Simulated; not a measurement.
# Co3Zn, a composed functional: a self-consistent calculation at fixed positions

Program: an electronic-structure code (development build), plane waves with its own PAW datasets. The cell is a known structure type with other elements put in, then strained and with its atoms displaced. It was generated, and needn't be a real material.

## Input

Lengths are in Å, energies in eV and positions fractional. Keys for the starting density, mixing and convergence are left out.

```yaml
crystal:
  lattice:
    - [3.599026, 0.002646, 0.001928]
    - [0.002646, 3.615828, 0.002261]
    - [0.001928, 0.002261, 3.607625]
  atoms:
    - { symbol: Co, position: [0.008891, 0.539716, 0.478291] }
    - { symbol: Co, position: [0.448524, 0.944413, 0.487076] }
    - { symbol: Co, position: [0.556221, 0.513838, 0.912204] }
    - { symbol: Zn, position: [0.970972, 0.041409, 0.011398] }
kpoints:
  mp_grid: { grid: [5, 5, 5], shift: [0.5, 0.5, 0.5] }
magnetization:
  spin_polarized: false
scf:
  occupations: { method: fermi_dirac }
  lower_state_search: "off"
hamiltonian:
  pseudopotentials: { kind: paw }
  xc: { exchange: { slater: 0.59, rpbe: 0.41 }, correlation: lda }
basis:
  ecutwfc: 420
```

## Result

- Free energy: -18598.2836 eV per cell, -4649.5709 eV per atom (its zero depends on the PAW datasets)
- Energy extrapolated to zero smearing: -18598.1361 eV per cell
- Valence electrons: 63
- k-points at the start of the run: 63
- Spin: not polarised

Electrons near each atom are the smooth valence density's integral over a sphere (radii in Å: Co 1.39, Zn 1.40). The spheres may overlap, only waves up to 11 Å⁻¹ are summed, and the values aren't ionic charges.

| Atom | Electrons |
|---|---|
| Co 1 | 17.03 |
| Co 2 | 17.00 |
| Co 3 | 16.97 |
| Zn 4 | 11.76 |

Long-wave Fourier components of the smooth valence density, as its integral over the cell times exp(-iG·r), in electrons:

| h k l | d, Å | Re | Im |
|---|---|---|---|
| 0 1 0 | 3.616 | -5.12 | 6.90 |
| 0 0 1 | 3.608 | -6.32 | 3.55 |
| 1 0 0 | 3.599 | -3.06 | 1.31 |
| 0 1 1 | 2.555 | -2.04 | -13.8 |
| 1 1 0 | 2.553 | -1.91 | -9.24 |
| 0 1 -1 | 2.552 | -2.13 | -1.97 |
| 1 0 1 | 2.549 | -4.54 | 2.19 |
| 1 -1 0 | 2.549 | -4.76 | -1.66 |
| 1 0 -1 | 2.547 | 0.21 | 15.9 |
| 1 1 1 | 2.085 | 33.3 | 5.22 |
| 1 1 -1 | 2.082 | 29.1 | -7.03 |
| 1 -1 -1 | 2.082 | 32.1 | -4.45 |
| 1 -1 1 | 2.082 | 34.8 | 8.90 |
| 0 2 0 | 1.808 | 27.9 | -2.94 |

This state isn't known to be the ground state.
